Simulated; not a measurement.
# Pb3Y, a composed functional: a self-consistent calculation at fixed positions

Program: an electronic-structure code (development build), plane waves with its own PAW datasets. The cell is a known structure type with other elements put in, at an estimated volume. It was generated, and needn't be a real material.

## Input

Lengths are in Å, energies in eV and positions fractional. Keys for the starting density, mixing and convergence are left out.

```yaml
crystal:
  lattice:
    - [4.762482, 0.0, 0.0]
    - [0.0, 4.762482, 0.0]
    - [0.0, 0.0, 4.762482]
  atoms:
    - { symbol: Pb, position: [0.0, 0.5, 0.5] }
    - { symbol: Pb, position: [0.5, 0.0, 0.5] }
    - { symbol: Pb, position: [0.5, 0.5, 0.0] }
    - { symbol: "Y", position: [0.0, 0.0, 0.0] }
kpoints:
  mp_grid: { grid: [2, 2, 2], shift: [0, 0, 0] }
magnetization:
  spin_polarized: false
scf:
  occupations: { method: fermi_dirac, width: 0.1064 }
hamiltonian:
  pseudopotentials: { kind: paw }
  xc:
    exchange: pbe
    correlation: pbe
    exx: { coeff: 0.286, omega: 0.261 }
basis:
  ecutwfc: 420
```

## Result

The hybrid ran on the mesh above. Its free energy and density were then corrected to a 4×4×4 mesh, by adding the change that a PBE run showed between the two meshes.

- Free energy: -39584.5441 eV per cell, -9896.1360 eV per atom (its zero depends on the PAW datasets)
- Valence electrons: 53
- k-points at the start of the run: 4
- Spin: not polarised

Electrons near each atom are the smooth valence density's integral over a sphere (radii in Å: Pb 1.40, Y 1.40). The spheres may overlap, only waves up to 11 Å⁻¹ are summed, and the values aren't ionic charges.

| Atom | Electrons |
|---|---|
| Pb 1 | 12.09 |
| Pb 2 | 12.09 |
| Pb 3 | 12.09 |
| Y 4 | 8.79 |

Long-wave Fourier components of the smooth valence density, as its integral over the cell times exp(-iG·r), in electrons:

| h k l | d, Å | Re | Im |
|---|---|---|---|
| 0 0 1 | 4.763 | -2.87 | 0.00 |
| 0 1 0 | 4.763 | -2.87 | 0.00 |
| 1 0 0 | 4.763 | -2.87 | 0.00 |
| 0 1 1 | 3.368 | -2.60 | 0.00 |
| 0 1 -1 | 3.368 | -2.60 | 0.00 |
| 1 0 1 | 3.368 | -2.60 | 0.00 |
| 1 0 -1 | 3.368 | -2.60 | 0.00 |
| 1 1 0 | 3.368 | -2.60 | 0.00 |
| 1 -1 0 | 3.368 | -2.60 | 0.00 |
| 1 1 1 | 2.750 | 25.0 | 0.00 |
| 1 1 -1 | 2.750 | 25.0 | 0.00 |
| 1 -1 1 | 2.750 | 25.0 | 0.00 |
| 1 -1 -1 | 2.750 | 25.0 | 0.00 |
| 0 0 2 | 2.381 | 20.7 | 0.00 |

This state isn't known to be the ground state.
